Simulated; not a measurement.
# Zn2Al4O8, PBE: a self-consistent calculation at fixed positions

Program: an electronic-structure code (development build), plane waves with its own PAW datasets. The cell matches entry 9006262 of the Crystallography Open Database, at 0.989 times its volume per atom.

## Input

Lengths are in Å, energies in eV and positions fractional. Keys for the starting density, mixing and convergence are left out.

```yaml
crystal:
  lattice:
    - [0.0, 4.028974, 4.028974]
    - [4.028974, 0.0, 4.028974]
    - [4.028974, 4.028974, 0.0]
  atoms:
    - { symbol: Zn, position: [0.125, 0.125, 0.125] }
    - { symbol: Zn, position: [0.875, 0.875, 0.875] }
    - { symbol: Al, position: [0.5, 0.5, 0.5] }
    - { symbol: Al, position: [0.0, 0.5, 0.5] }
    - { symbol: Al, position: [0.5, 0.5, 0.0] }
    - { symbol: Al, position: [0.5, 0.0, 0.5] }
    - { symbol: O, position: [0.2641, 0.2641, 0.2641] }
    - { symbol: O, position: [0.2923, 0.7359, 0.7359] }
    - { symbol: O, position: [0.2641, 0.2641, 0.7077] }
    - { symbol: O, position: [0.7359, 0.2923, 0.7359] }
    - { symbol: O, position: [0.7077, 0.2641, 0.2641] }
    - { symbol: O, position: [0.7359, 0.7359, 0.7359] }
    - { symbol: O, position: [0.2641, 0.7077, 0.2641] }
    - { symbol: O, position: [0.7359, 0.7359, 0.2923] }
kpoints:
  mp_grid: { grid: [4, 4, 4], shift: [0.0, 0.0, 0.0] }
magnetization:
  spin_polarized: false
scf:
  occupations: { method: fermi_dirac }
  lower_state_search: "off"
hamiltonian:
  pseudopotentials: { kind: paw }
  xc: pbe
basis:
  ecutwfc: 420
```

## Result

- Free energy: -13344.0372 eV per cell, -953.1455 eV per atom (its zero depends on the PAW datasets)
- Energy extrapolated to zero smearing: -13344.0372 eV per cell
- Valence electrons: 84
- k-points at the start of the run: 8
- Spin: not polarised

Electrons near each atom are the smooth valence density's integral over a sphere (radii in Å: Zn 1.40, Al 1.40, O 0.95). The spheres may overlap, only waves up to 11 Å⁻¹ are summed, and the values aren't ionic charges.

| Atom | Electrons |
|---|---|
| Zn 1 | 11.94 |
| Zn 2 | 11.94 |
| Al 3 | 3.91 |
| Al 4 | 3.91 |
| Al 5 | 3.91 |
| Al 6 | 3.91 |
| O 7 | 5.88 |
| O 8 | 5.88 |
| O 9 | 5.88 |
| O 10 | 5.88 |
| O 11 | 5.88 |
| O 12 | 5.88 |
| O 13 | 5.88 |
| O 14 | 5.88 |

Long-wave Fourier components of the smooth valence density, as its integral over the cell times exp(-iG·r), in electrons:

| h k l | d, Å | Re | Im |
|---|---|---|---|
| 0 0 1 | 4.652 | 5.64 | 0.00 |
| 0 1 0 | 4.652 | 5.64 | 0.00 |
| 1 0 0 | 4.652 | 5.64 | 0.00 |
| 1 1 1 | 4.652 | -5.64 | 0.00 |
| 0 1 -1 | 2.849 | 17.5 | 0.00 |
| 1 0 -1 | 2.849 | 17.5 | 0.00 |
| 1 1 2 | 2.849 | -17.5 | 0.00 |
| 1 2 1 | 2.849 | -17.5 | 0.00 |
| 1 -1 0 | 2.849 | 17.5 | 0.00 |
| 2 1 1 | 2.849 | -17.5 | 0.00 |
| 0 1 2 | 2.430 | -9.33 | 0.00 |
| 0 2 1 | 2.430 | -9.33 | 0.00 |
| 1 0 2 | 2.430 | -9.33 | 0.00 |
| 1 1 -1 | 2.430 | 9.33 | 0.00 |

This state isn't known to be the ground state.
